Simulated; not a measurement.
# CoO2H, LDA +U: a self-consistent calculation at fixed positions

Program: an electronic-structure code (development build), plane waves with its own PAW datasets. The cell is strained, with displaced atoms. It was generated, and needn't be a real material.

## Input

Lengths are in Å, energies in eV and positions fractional. Keys for the starting density, mixing and convergence are left out.

```yaml
crystal:
  lattice:
    - [2.924835, 0.092353, 0.043026]
    - [-1.382437, 2.47318, -0.019036]
    - [-1.368651, 0.798069, 4.521362]
  atoms:
    - { symbol: Co, position: [0.998846, 0.980121, 0.99809] }
    - { symbol: O, position: [0.412738, 0.593869, 0.214806] }
    - { symbol: O, position: [0.586506, 0.387956, 0.78943] }
    - { symbol: H, position: [0.475252, 0.483614, 0.499511] }
kpoints:
  mp_grid: { grid: [7, 7, 4], shift: [0.0, 0.5, 0.5] }
magnetization:
  spin_polarized: true
scf:
  occupations: { method: fermi_dirac, width: 0.016 }
hamiltonian:
  pseudopotentials: { kind: paw }
  xc: lda
  hubbard:
    projectors: all-electron-ortho-atomic
    sites: [{ species: Co, l: d, u_eff: 5.7 }]
    double_counting: amf
basis:
  ecutwfc: 420
```

## Result

- Free energy: -6190.7973 eV per cell, -1547.6993 eV per atom (its zero depends on the PAW datasets)
- Energy extrapolated to zero smearing: -6190.7973 eV per cell
- Valence electrons: 30
- k-points at the start of the run: 98
- Spin: collinear, with every site's spin moment under 0.01 μB

Electrons near each atom are the smooth valence density's integral over a sphere (radii in Å: Co 1.39, O 0.95, H 0.66). The spheres may overlap, only waves up to 11 Å⁻¹ are summed, and the values aren't ionic charges.

| Atom | Electrons |
|---|---|
| Co 1 | 17.54 |
| O 2 | 5.71 |
| O 3 | 5.72 |
| H 4 | 0.65 |

Eigenvalues of the Hubbard occupation matrices (spin up; spin down):

- Co 1 3d: 0.30 0.31 0.99 0.99 1.00; 0.30 0.31 0.99 0.99 1.00

Long-wave Fourier components of the smooth valence density, as the integral over the cell of the density times exp(-iG·r), in electrons:

| h k l | d, Å | Re | Im |
|---|---|---|---|
| 0 0 1 | 4.541 | 16.2 | 0.14 |
| 1 0 0 | 2.564 | 4.22 | 0.01 |
| 0 1 0 | 2.474 | 4.55 | 1.00 |
| 1 -1 -1 | 2.409 | 4.37 | -1.18 |
| 1 0 -1 | 2.406 | 13.6 | 0.04 |
| 0 1 1 | 2.360 | 14.0 | 1.63 |
| 1 -1 0 | 2.331 | 13.6 | -1.38 |
| 0 0 2 | 2.270 | 4.56 | 0.42 |
| 1 0 1 | 2.092 | 5.71 | 0.28 |
| 0 1 -1 | 2.023 | 5.16 | 0.79 |
| 1 -1 -2 | 1.971 | 5.19 | -1.20 |
| 1 0 -2 | 1.856 | 13.9 | -0.03 |
| 0 1 2 | 1.849 | 13.7 | 1.45 |
| 1 -1 1 | 1.848 | 13.7 | -1.30 |

This state isn't known to be the ground state.
